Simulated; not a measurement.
# As2Sb2O8P, PBE: a self-consistent calculation at fixed positions

Program: an electronic-structure code (development build), plane waves with its own PAW datasets. The cell is a crystal's, with a point defect. It was generated, and needn't be a real material.

## Input

Lengths are in Å, energies in eV and positions fractional. Keys for the starting density, mixing and convergence are left out.

```yaml
crystal:
  lattice:
    - [5.025502, -0.034782, 0.012143]
    - [-0.050243, 7.200025, 0.034958]
    - [-0.331062, 0.029123, 5.47017]
  atoms:
    - { symbol: As, position: [0.692279, 0.232803, 0.096996] }
    - { symbol: As, position: [0.308921, 0.756495, 0.875343] }
    - { symbol: Sb, position: [0.212283, 0.24346, 0.697538] }
    - { symbol: Sb, position: [0.798379, 0.73605, 0.285524] }
    - { symbol: O, position: [0.786728, 0.27067, 0.829901] }
    - { symbol: O, position: [0.162615, 0.732498, 0.192702] }
    - { symbol: O, position: [0.396913, 0.222775, 0.996378] }
    - { symbol: O, position: [0.640571, 0.77204, 0.984751] }
    - { symbol: O, position: [0.777555, 0.056608, 0.290207] }
    - { symbol: O, position: [0.187463, 0.549501, 0.700974] }
    - { symbol: O, position: [0.193668, 0.947794, 0.738932] }
    - { symbol: O, position: [0.824471, 0.435256, 0.299879] }
    - { symbol: P, position: [0.413658, 0.519226, 0.238254] }
kpoints:
  mp_grid: { grid: [4, 3, 4], shift: [0.0, 0.5, 0.0] }
magnetization:
  spin_polarized: false
scf:
  occupations: { method: fermi_dirac }
  lower_state_search: "off"
hamiltonian:
  pseudopotentials: { kind: paw }
  xc: pbe
basis:
  ecutwfc: 420
```

## Result

- Free energy: -27962.6382 eV per cell, -2150.9722 eV per atom (its zero depends on the PAW datasets)
- Energy extrapolated to zero smearing: -27962.5769 eV per cell
- Valence electrons: 113
- k-points at the start of the run: 26
- Spin: not polarised

Electrons near each atom are the smooth valence density's integral over a sphere (radii in Å: As 1.40, Sb 1.40, O 0.95, P 1.39). The spheres may overlap, only waves up to 11 Å⁻¹ are summed, and the values aren't ionic charges.

| Atom | Electrons |
|---|---|
| As 1 | 17.32 |
| As 2 | 15.75 |
| Sb 3 | 13.25 |
| Sb 4 | 13.76 |
| O 5 | 5.87 |
| O 6 | 5.76 |
| O 7 | 6.12 |
| O 8 | 5.92 |
| O 9 | 5.73 |
| O 10 | 5.60 |
| O 11 | 5.80 |
| O 12 | 5.62 |
| P 13 | 4.57 |

Long-wave Fourier components of the smooth valence density, as its integral over the cell times exp(-iG·r), in electrons:

| h k l | d, Å | Re | Im |
|---|---|---|---|
| 0 1 0 | 7.199 | -2.27 | -0.07 |
| 0 0 1 | 5.471 | 23.4 | -1.77 |
| 1 0 0 | 5.017 | -1.85 | -0.13 |
| 0 1 1 | 4.377 | 12.3 | 3.65 |
| 0 1 -1 | 4.335 | -4.84 | -4.18 |
| 1 -1 0 | 4.142 | -11.2 | -1.28 |
| 1 1 0 | 4.090 | 8.47 | 3.73 |
| 1 0 -1 | 3.809 | -55.7 | 3.18 |
| 0 2 0 | 3.600 | -42.6 | -4.24 |
| 1 0 1 | 3.595 | 24.7 | 2.50 |
| 1 -1 -1 | 3.391 | -9.14 | -0.57 |
| 1 1 -1 | 3.344 | 1.20 | 1.15 |
| 1 -1 1 | 3.220 | -23.2 | -2.61 |
| 1 1 1 | 3.212 | 28.1 | 2.14 |

This state isn't known to be the ground state.
